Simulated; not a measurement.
# Yb4Tb2, PBEsol: a self-consistent calculation at fixed positions

Program: an electronic-structure code (development build), plane waves with its own PAW datasets. The cell is a stack of two films. It was generated, and needn't be a real material.

## Input

Lengths are in Å, energies in eV and positions fractional. Keys for the starting density, mixing and convergence are left out.

```yaml
crystal:
  lattice:
    - [5.942781, 0.021124, -0.133951]
    - [0.013167, 3.801453, 0.003846]
    - [-0.243814, 0.011231, 10.954106]
  atoms:
    - { symbol: Yb, position: [0.12914, 0.214869, 0.111478] }
    - { symbol: Yb, position: [0.130086, 0.714831, 0.465573] }
    - { symbol: Yb, position: [0.682952, 0.734107, 0.224938] }
    - { symbol: Yb, position: [0.70303, 0.086983, 0.563392] }
    - { symbol: Tb, position: [0.708407, 0.538605, 0.876574] }
    - { symbol: Tb, position: [0.204628, 0.930669, 0.793661] }
kpoints:
  mp_grid: { grid: [3, 5, 2], shift: [0.5, 0.0, 0.0] }
magnetization:
  spin_polarized: false
scf:
  occupations: { method: gaussian, width: 0.0794 }
  lower_state_search: "off"
hamiltonian:
  pseudopotentials: { kind: paw }
  xc: pbesol
basis:
  ecutwfc: 420
```

## Result

- Free energy: -74367.8238 eV per cell, -12394.6373 eV per atom (its zero depends on the PAW datasets)
- Energy extrapolated to zero smearing: -74367.6236 eV per cell
- Valence electrons: 134
- k-points at the start of the run: 16
- Spin: not polarised

Electrons near each atom are the smooth valence density's integral over a sphere (radii in Å: Yb 1.40, Tb 1.40). The spheres may overlap, only waves up to 11 Å⁻¹ are summed, and the values aren't ionic charges.

| Atom | Electrons |
|---|---|
| Yb 1 | 21.97 |
| Yb 2 | 21.99 |
| Yb 3 | 21.97 |
| Yb 4 | 21.99 |
| Tb 5 | 16.81 |
| Tb 6 | 16.82 |

Long-wave Fourier components of the smooth valence density, as its integral over the cell times exp(-iG·r), in electrons:

| h k l | d, Å | Re | Im |
|---|---|---|---|
| 0 0 1 | 10.946 | -4.74 | -3.58 |
| 1 0 0 | 5.938 | 14.8 | 9.00 |
| 0 0 2 | 5.473 | 4.01 | -9.06 |
| 1 0 -1 | 5.320 | -2.41 | -0.48 |
| 1 0 1 | 5.124 | 1.51 | -10.0 |
| 1 0 -2 | 4.117 | 10.1 | -4.26 |
| 1 0 2 | 3.938 | 18.0 | -9.50 |
| 0 1 0 | 3.801 | 13.0 | 17.7 |
| 0 0 3 | 3.649 | -57.2 | 7.04 |
| 0 1 1 | 3.594 | -7.21 | -6.84 |
| 0 1 -1 | 3.588 | -19.6 | -23.9 |
| 1 1 0 | 3.212 | -2.19 | -13.3 |
| 1 -1 0 | 3.191 | 7.46 | -5.83 |
| 1 0 -3 | 3.173 | 52.8 | 35.9 |

This state isn't known to be the ground state.
